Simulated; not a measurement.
# Sc4Pt6Si4, PBE: a self-consistent calculation at fixed positions

Program: an electronic-structure code (development build), plane waves with its own PAW datasets. The cell is strained, with displaced atoms. It was generated, and needn't be a real material.

## Input

Lengths are in Å, energies in eV and positions fractional. Keys for the starting density, mixing and convergence are left out.

```yaml
crystal:
  lattice:
    - [6.192234, -0.092349, -0.243166]
    - [-0.126263, 8.549162, 0.013121]
    - [-0.154445, 0.006095, 4.187221]
  atoms:
    - { symbol: Sc, position: [0.382292, 0.159901, 0.008443] }
    - { symbol: Sc, position: [0.607264, 0.837307, 0.010704] }
    - { symbol: Sc, position: [0.892525, 0.328223, 0.01484] }
    - { symbol: Sc, position: [0.103204, 0.670233, 0.999923] }
    - { symbol: Pt, position: [0.189573, 0.402224, 0.501052] }
    - { symbol: Pt, position: [0.812401, 0.594631, 0.502999] }
    - { symbol: Pt, position: [0.694269, 0.086006, 0.512469] }
    - { symbol: Pt, position: [0.315392, 0.920986, 0.505336] }
    - { symbol: Pt, position: [0.995763, 0.999662, 0.001536] }
    - { symbol: Pt, position: [0.508254, 0.507246, 0.997663] }
    - { symbol: Si, position: [0.075481, 0.146302, 0.51973] }
    - { symbol: Si, position: [0.930515, 0.851153, 0.514702] }
    - { symbol: Si, position: [0.571939, 0.357509, 0.494516] }
    - { symbol: Si, position: [0.419187, 0.649899, 0.492915] }
kpoints:
  mp_grid: { grid: [3, 2, 4], shift: [0.5, 0.5, 0.5] }
magnetization:
  spin_polarized: false
scf:
  occupations: { method: fermi_dirac }
  lower_state_search: "off"
hamiltonian:
  pseudopotentials: { kind: paw }
  xc: pbe
basis:
  ecutwfc: 420
```

## Result

- Free energy: -86240.0233 eV per cell, -6160.0017 eV per atom (its zero depends on the PAW datasets)
- Energy extrapolated to zero smearing: -86239.9442 eV per cell
- Valence electrons: 168
- k-points at the start of the run: 12
- Spin: not polarised

Electrons near each atom are the smooth valence density's integral over a sphere (radii in Å: Sc 1.40, Pt 1.40, Si 1.40). The spheres may overlap, only waves up to 11 Å⁻¹ are summed, and the values aren't ionic charges.

| Atom | Electrons |
|---|---|
| Sc 1 | 9.67 |
| Sc 2 | 9.67 |
| Sc 3 | 9.63 |
| Sc 4 | 9.65 |
| Pt 5 | 17.28 |
| Pt 6 | 17.28 |
| Pt 7 | 17.26 |
| Pt 8 | 17.28 |
| Pt 9 | 17.35 |
| Pt 10 | 17.26 |
| Si 11 | 4.20 |
| Si 12 | 4.13 |
| Si 13 | 3.94 |
| Si 14 | 3.91 |

Long-wave Fourier components of the smooth valence density, as its integral over the cell times exp(-iG·r), in electrons:

| h k l | d, Å | Re | Im |
|---|---|---|---|
| 0 1 0 | 8.546 | 2.58 | 0.06 |
| 1 0 0 | 6.177 | 0.80 | 1.02 |
| 1 -1 0 | 5.078 | 4.92 | 0.21 |
| 1 1 0 | 4.938 | 0.55 | -1.94 |
| 0 2 0 | 4.273 | 33.2 | -1.83 |
| 0 0 1 | 4.178 | -3.89 | 0.54 |
| 0 1 1 | 3.755 | -0.57 | 2.15 |
| 0 1 -1 | 3.752 | -0.06 | 0.47 |
| 1 0 -1 | 3.590 | 0.42 | 0.80 |
| 1 -2 0 | 3.564 | -25.8 | 0.29 |
| 1 2 0 | 3.467 | 19.8 | 0.86 |
| 1 0 1 | 3.345 | 0.03 | 0.52 |
| 1 -1 -1 | 3.331 | 23.6 | 0.32 |
| 1 1 -1 | 3.288 | 27.4 | -1.66 |

This state isn't known to be the ground state.
